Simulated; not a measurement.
# TlPt2Au6Bi, r2SCAN: a self-consistent calculation at fixed positions

Program: an electronic-structure code (development build), plane waves with its own PAW datasets. The cell is a known structure type with other elements put in, at an estimated volume. It was generated, and needn't be a real material.

## Input

Lengths are in Å, energies in eV and positions fractional. Keys for the starting density, mixing and convergence are left out.

```yaml
crystal:
  lattice:
    - [0.0, 4.774756, 4.774756]
    - [4.774756, 0.0, 4.774756]
    - [4.774756, 4.774756, 0.0]
  atoms:
    - { symbol: Tl, position: [0.5, 0.5, 0.5] }
    - { symbol: Pt, position: [0.25, 0.25, 0.25] }
    - { symbol: Pt, position: [0.75, 0.75, 0.75] }
    - { symbol: Au, position: [0.77, 0.23, 0.23] }
    - { symbol: Au, position: [0.23, 0.77, 0.23] }
    - { symbol: Au, position: [0.23, 0.77, 0.77] }
    - { symbol: Au, position: [0.77, 0.23, 0.77] }
    - { symbol: Au, position: [0.23, 0.23, 0.77] }
    - { symbol: Au, position: [0.77, 0.77, 0.23] }
    - { symbol: Bi, position: [0.0, 0.0, 0.0] }
kpoints:
  mp_grid: { grid: [3, 3, 3], shift: [0.0, 0.0, 0.0] }
magnetization:
  spin_polarized: false
scf:
  occupations: { method: gaussian, width: 0.0205 }
  lower_state_search: "off"
hamiltonian:
  pseudopotentials: { kind: paw }
  xc: r2scan
basis:
  ecutwfc: 500
```

## Result

- Free energy: -127902.0474 eV per cell, -12790.2047 eV per atom (its zero depends on the PAW datasets)
- Energy extrapolated to zero smearing: -127902.0474 eV per cell
- Valence electrons: 178
- k-points at the start of the run: 4
- Spin: not polarised

Electrons near each atom are the smooth valence density's integral over a sphere (radii in Å: Tl 1.40, Pt 1.40, Au 1.40, Bi 1.40). The spheres may overlap, only waves up to 11 Å⁻¹ are summed, and the values aren't ionic charges.

| Atom | Electrons |
|---|---|
| Tl 1 | 11.81 |
| Pt 2 | 16.57 |
| Pt 3 | 16.57 |
| Au 4 | 18.22 |
| Au 5 | 18.22 |
| Au 6 | 18.22 |
| Au 7 | 18.22 |
| Au 8 | 18.22 |
| Au 9 | 18.22 |
| Bi 10 | 15.35 |

Long-wave Fourier components of the smooth valence density, as its integral over the cell times exp(-iG·r), in electrons:

| h k l | d, Å | Re | Im |
|---|---|---|---|
| 0 0 1 | 5.513 | 13.8 | 0.00 |
| 0 1 0 | 5.513 | 13.8 | 0.00 |
| 1 0 0 | 5.513 | 13.8 | 0.00 |
| 1 1 1 | 5.513 | 13.8 | 0.00 |
| 0 1 1 | 4.775 | 23.7 | 0.00 |
| 1 0 1 | 4.775 | 23.7 | 0.00 |
| 1 1 0 | 4.775 | 23.7 | 0.00 |
| 0 1 -1 | 3.376 | 16.5 | 0.00 |
| 1 0 -1 | 3.376 | 16.5 | 0.00 |
| 1 1 2 | 3.376 | 16.5 | 0.00 |
| 1 -1 0 | 3.376 | 16.5 | 0.00 |
| 1 2 1 | 3.376 | 16.5 | 0.00 |
| 2 1 1 | 3.376 | 16.5 | 0.00 |
| 0 1 2 | 2.879 | -1.74 | 0.00 |

This state isn't known to be the ground state.
